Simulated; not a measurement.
# Ag2O4Fe2, r2SCAN +U: a self-consistent calculation at fixed positions

Program: an electronic-structure code (development build), plane waves with its own PAW datasets. The cell matches entry 4331398 of the Crystallography Open Database, at 1.047 times its volume per atom.

## Input

Lengths are in Å, energies in eV and positions fractional. Keys for the starting density, mixing and convergence are left out.

```yaml
crystal:
  lattice:
    - [1.54310363, 0.89090865, 6.29272085]
    - [-3.08620726, 1.78181731, 12.5854417]
    - [0.0, -1.78182746, 6.29272085]
  atoms:
    - { symbol: Ag, position: [0.0, 0.0, 0.0] }
    - { symbol: Ag, position: [0.0, 0.5, 0.0] }
    - { symbol: O, position: [0.1112, 0.0556, 0.1112] }
    - { symbol: O, position: [0.1112, 0.5556, 0.1112] }
    - { symbol: O, position: [0.8888, 0.4444, 0.8888] }
    - { symbol: O, position: [0.8888, 0.9444, 0.8888] }
    - { symbol: Fe, position: [0.5, 0.25, 0.5] }
    - { symbol: Fe, position: [0.5, 0.75, 0.5] }
kpoints:
  mp_grid: { grid: [7, 4, 7], shift: [0.5, 0.0, 0.5] }
magnetization:
  spin_polarized: true
scf:
  occupations: { method: fermi_dirac }
hamiltonian:
  pseudopotentials: { kind: paw }
  xc: r2scan
  hubbard: { projectors: atomic, sites: [{ species: Fe, l: d, u_eff: 2.29 }] }
basis:
  ecutwfc: 500
```

## Result

- Free energy: -26450.5053 eV per cell, -3306.3132 eV per atom (its zero depends on the PAW datasets)
- Energy extrapolated to zero smearing: -26450.5051 eV per cell
- Valence electrons: 94
- k-points at the start of the run: 60
- Spin: collinear
- Total spin moment of the cell: about 10.0 μB

Electrons near each atom are the smooth valence density's integral over a sphere (radii in Å: Ag 1.40, O 0.95, Fe 1.40). The spheres may overlap, only waves up to 11 Å⁻¹ are summed, and the values aren't ionic charges. The spin moments are the program's own, from other spheres that don't overlap.

| Atom | Electrons | Spin moment, μB |
|---|---|---|
| Ag 1 | 18.09 | 0.03 |
| Ag 2 | 18.09 | 0.03 |
| O 3 | 5.72 | 0.30 |
| O 4 | 5.72 | 0.30 |
| O 5 | 5.72 | 0.30 |
| O 6 | 5.72 | 0.30 |
| Fe 7 | 15.49 | 4.02 |
| Fe 8 | 15.49 | 4.02 |

Long-wave Fourier components of the smooth valence density, as its integral over the cell times exp(-iG·r), in electrons:

| h k l | d, Å | Re | Im |
|---|---|---|---|
| 1 2 1 | 6.293 | -5.99 | 0.00 |
| 2 4 2 | 3.146 | 39.8 | 0.00 |
| 1 0 0 | 2.646 | 14.7 | 0.00 |
| 0 0 1 | 2.646 | 14.7 | 0.00 |
| 0 2 0 | 2.646 | 14.7 | 0.00 |
| 0 2 1 | 2.572 | 45.3 | 0.00 |
| 1 2 0 | 2.572 | 45.3 | 0.00 |
| 1 0 1 | 2.572 | 45.3 | 0.00 |
| 2 2 1 | 2.326 | 25.5 | 0.00 |
| 1 2 2 | 2.326 | 25.5 | 0.00 |
| 1 4 1 | 2.326 | 25.5 | 0.00 |
| 1 4 2 | 2.182 | -11.9 | 0.00 |
| 2 4 1 | 2.182 | -11.9 | 0.00 |
| 2 2 2 | 2.182 | -11.9 | 0.00 |

This state isn't known to be the ground state.
